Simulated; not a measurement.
# Rh3B2Ce, PBE: a self-consistent calculation at fixed positions

Program: an electronic-structure code (development build), plane waves with its own PAW datasets. The cell is strained, with displaced atoms. It was generated, and needn't be a real material.

## Input

Lengths are in Å, energies in eV and positions fractional. Keys for the starting density, mixing and convergence are left out.

```yaml
crystal:
  lattice:
    - [5.59945, 0.18201, 0.062675]
    - [-2.6421, 4.786948, -0.066792]
    - [0.035291, -0.023052, 3.073053]
  atoms:
    - { symbol: Rh, position: [0.005334, 0.501072, 0.488194] }
    - { symbol: Rh, position: [0.502606, 0.012967, 0.529354] }
    - { symbol: Rh, position: [0.488813, 0.488149, 0.476165] }
    - { symbol: B, position: [0.33655, 0.668605, 0.006854] }
    - { symbol: B, position: [0.658712, 0.32474, 7.2e-05] }
    - { symbol: Ce, position: [0.005461, 0.021334, 0.014515] }
kpoints:
  mp_grid: { grid: [4, 4, 6], shift: [0.5, 0.0, 0.0] }
magnetization:
  spin_polarized: false
scf:
  occupations: { method: fermi_dirac }
  lower_state_search: "off"
hamiltonian:
  pseudopotentials: { kind: paw }
  xc: pbe
basis:
  ecutwfc: 420
```

## Result

- Free energy: -26099.8842 eV per cell, -4349.9807 eV per atom (its zero depends on the PAW datasets)
- Energy extrapolated to zero smearing: -26099.7783 eV per cell
- Valence electrons: 69
- k-points at the start of the run: 48
- Spin: not polarised

Electrons near each atom are the smooth valence density's integral over a sphere (radii in Å: Rh 1.40, B 1.15, Ce 1.40). The spheres may overlap, only waves up to 11 Å⁻¹ are summed, and the values aren't ionic charges.

| Atom | Electrons |
|---|---|
| Rh 1 | 16.44 |
| Rh 2 | 16.56 |
| Rh 3 | 16.60 |
| B 4 | 2.90 |
| B 5 | 2.99 |
| Ce 6 | 9.43 |

Long-wave Fourier components of the smooth valence density, as its integral over the cell times exp(-iG·r), in electrons:

| h k l | d, Å | Re | Im |
|---|---|---|---|
| 1 0 0 | 4.990 | -8.36 | -1.57 |
| 0 1 0 | 4.870 | -8.19 | -3.26 |
| 1 -1 0 | 4.717 | -8.21 | 0.21 |
| 0 0 1 | 3.072 | -24.8 | -0.94 |
| 1 1 0 | 2.890 | -3.84 | 2.31 |
| 2 -1 0 | 2.795 | -3.80 | 0.72 |
| 1 -2 0 | 2.731 | -3.85 | -0.06 |
| 1 0 1 | 2.631 | 11.3 | -0.64 |
| 0 1 -1 | 2.617 | 11.8 | -2.67 |
| 1 -1 1 | 2.607 | 11.8 | -2.01 |
| 1 0 -1 | 2.601 | 11.6 | 2.00 |
| 0 1 1 | 2.580 | 11.6 | 4.43 |
| 1 -1 -1 | 2.543 | 11.0 | 3.34 |
| 2 0 0 | 2.495 | 28.9 | 0.08 |

This state isn't known to be the ground state.
